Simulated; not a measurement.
# Te2Br2Se4Mn2, PBE: a self-consistent calculation at fixed positions

Program: an electronic-structure code (development build), plane waves with its own PAW datasets. The cell is a known structure type with other elements put in, then strained and with its atoms displaced. It was generated, and needn't be a real material.

## Input

Lengths are in Å, energies in eV and positions fractional. Keys for the starting density, mixing and convergence are left out.

```yaml
crystal:
  lattice:
    - [0.028728, 3.992529, 0.004651]
    - [6.567887, -1.948861, -0.028011]
    - [0.260337, -0.010049, -9.935645]
  atoms:
    - { symbol: Te, position: [0.363657, 0.707833, 0.934339] }
    - { symbol: Te, position: [0.623716, 0.279371, 0.065011] }
    - { symbol: Br, position: [0.281122, 0.574023, 0.321877] }
    - { symbol: Br, position: [0.726375, 0.420929, 0.686639] }
    - { symbol: Se, position: [0.037953, 0.131027, 0.757406] }
    - { symbol: Se, position: [0.922387, 0.85493, 0.265089] }
    - { symbol: Se, position: [0.385969, 0.715759, 0.552121] }
    - { symbol: Se, position: [0.648881, 0.279891, 0.429963] }
    - { symbol: Mn, position: [0.976416, 0.006523, 0.509152] }
    - { symbol: Mn, position: [0.007018, 0.986258, 0.985897] }
kpoints:
  mp_grid: { grid: [5, 3, 2], shift: [0.0, 0.5, 0.0] }
magnetization:
  spin_polarized: false
scf:
  occupations: { method: fermi_dirac, width: 0.0265 }
  lower_state_search: "off"
hamiltonian:
  pseudopotentials: { kind: paw }
  xc: pbe
basis:
  ecutwfc: 420
```

## Result

- Free energy: -49195.0277 eV per cell, -4919.5028 eV per atom (its zero depends on the PAW datasets)
- Energy extrapolated to zero smearing: -49195.0023 eV per cell
- Valence electrons: 140
- k-points at the start of the run: 16
- Spin: not polarised

Electrons near each atom are the smooth valence density's integral over a sphere (radii in Å: Te 1.40, Br 1.40, Se 1.40, Mn 1.40). The spheres may overlap, only waves up to 11 Å⁻¹ are summed, and the values aren't ionic charges.

| Atom | Electrons |
|---|---|
| Te 1 | 13.93 |
| Te 2 | 13.89 |
| Br 3 | 5.99 |
| Br 4 | 5.97 |
| Se 5 | 14.80 |
| Se 6 | 14.72 |
| Se 7 | 14.76 |
| Se 8 | 14.72 |
| Mn 9 | 14.05 |
| Mn 10 | 14.17 |

Long-wave Fourier components of the smooth valence density, as its integral over the cell times exp(-iG·r), in electrons:

| h k l | d, Å | Re | Im |
|---|---|---|---|
| 0 0 1 | 9.934 | -6.77 | 0.77 |
| 0 1 0 | 6.579 | 23.9 | 0.94 |
| 0 1 1 | 5.563 | 8.24 | 1.90 |
| 0 1 -1 | 5.411 | -1.83 | -3.14 |
| 0 0 2 | 4.967 | 28.8 | 7.25 |
| 0 1 2 | 4.023 | 1.80 | 3.79 |
| 0 1 -2 | 3.908 | 8.50 | -0.06 |
| 1 0 0 | 3.836 | 12.9 | 5.42 |
| 1 -1 0 | 3.805 | 15.5 | 4.21 |
| 1 0 1 | 3.586 | 16.3 | -1.31 |
| 1 0 -1 | 3.571 | -13.0 | -7.77 |
| 1 -1 -1 | 3.566 | 21.5 | -7.13 |
| 1 -1 1 | 3.540 | -17.0 | -2.94 |
| 0 0 3 | 3.312 | 5.20 | 2.40 |

This state isn't known to be the ground state.
